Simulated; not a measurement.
# KNd2CoO5, PBE +U: a self-consistent calculation at fixed positions

Program: an electronic-structure code (development build), plane waves with its own PAW datasets. The cell is a known structure type with other elements put in, at an estimated volume. It was generated, and needn't be a real material.

## Input

Lengths are in Å, energies in eV and positions fractional. Keys for the starting density, mixing and convergence are left out.

```yaml
crystal:
  lattice:
    - [0.0, 5.957638, 0.0]
    - [3.809047, 0.0, 0.0]
    - [1.904524, 2.978819, -5.901623]
  atoms:
    - { symbol: K, position: [0.0, 0.0, 0.0], spin: 0.0 }
    - { symbol: Nd, position: [0.7031, 0.2031, 0.5938], spin: 3.0 }
    - { symbol: Nd, position: [0.2969, 0.7969, 0.4062], spin: 3.0 }
    - { symbol: Co, position: [0.5, 0.5, 0.0], spin: 3.0 }
    - { symbol: O, position: [0.5, 0.0, 0.0], spin: 0.0 }
    - { symbol: O, position: [0.11, 0.354, 0.292], spin: 0.0 }
    - { symbol: O, position: [0.598, 0.354, 0.292], spin: 0.0 }
    - { symbol: O, position: [0.89, 0.646, 0.708], spin: 0.0 }
    - { symbol: O, position: [0.402, 0.646, 0.708], spin: 0.0 }
kpoints:
  mp_grid: { grid: [4, 5, 3], shift: [0.5, 0.5, 0.5] }
magnetization:
  spin_polarized: true
scf:
  occupations: { method: fermi_dirac }
hamiltonian:
  pseudopotentials: { kind: paw }
  xc: pbe
  hubbard:
    projectors: all-electron-ortho-atomic
    sites:
      - { species: Co, l: d, u_eff: 4.61 }
      - { species: Nd, l: f, u_eff: 3.95 }
    double_counting: amf
basis:
  ecutwfc: 420
```

## Result

- Free energy: -24179.8766 eV per cell, -2686.6530 eV per atom (its zero depends on the PAW datasets)
- Energy extrapolated to zero smearing: -24179.8721 eV per cell
- Valence electrons: 84
- k-points at the start of the run: 30 (the crystal's symmetry wasn't imposed)
- Spin: collinear
- Total spin moment of the cell: about 2.0 μB

Electrons near each atom are the smooth valence density's integral over a sphere (radii in Å: K 1.40, Nd 1.40, Co 1.39, O 0.95). The spheres may overlap, only waves up to 11 Å⁻¹ are summed, and the values aren't ionic charges. The spin moments are the program's own, from other spheres that don't overlap.

| Atom | Electrons | Spin moment, μB |
|---|---|---|
| K 1 | 7.85 | 0.00 |
| Nd 2 | 11.59 | 0.94 |
| Nd 3 | 11.59 | 0.94 |
| Co 4 | 16.60 | 0.03 |
| O 5 | 5.74 | 0.00 |
| O 6 | 5.61 | 0.00 |
| O 7 | 5.61 | 0.00 |
| O 8 | 5.61 | 0.00 |
| O 9 | 5.61 | 0.00 |

Long-wave Fourier components of the smooth valence density, as its integral over the cell times exp(-iG·r), in electrons:

| h k l | d, Å | Re | Im |
|---|---|---|---|
| 0 0 1 | 5.902 | 4.17 | 0.00 |
| 1 0 0 | 5.319 | -20.0 | 0.00 |
| 1 0 1 | 5.319 | -20.0 | 0.00 |
| 0 1 1 | 3.625 | -10.1 | 0.00 |
| 0 1 0 | 3.625 | -10.1 | 0.00 |
| 1 0 2 | 3.283 | -0.07 | 0.00 |
| 1 0 -1 | 3.283 | -0.07 | 0.00 |
| 1 1 1 | 3.209 | -0.25 | 0.00 |
| 1 -1 0 | 3.209 | -0.25 | 0.00 |
| 2 0 1 | 2.979 | 16.8 | 0.00 |
| 0 0 2 | 2.951 | 11.0 | 0.00 |
| 1 1 2 | 2.819 | 22.3 | 0.00 |
| 1 -1 -1 | 2.819 | 22.3 | 0.00 |
| 1 1 0 | 2.819 | 22.3 | 0.00 |

This state isn't known to be the ground state. An open f shell has many self-consistent states, and a run often ends in a higher one.
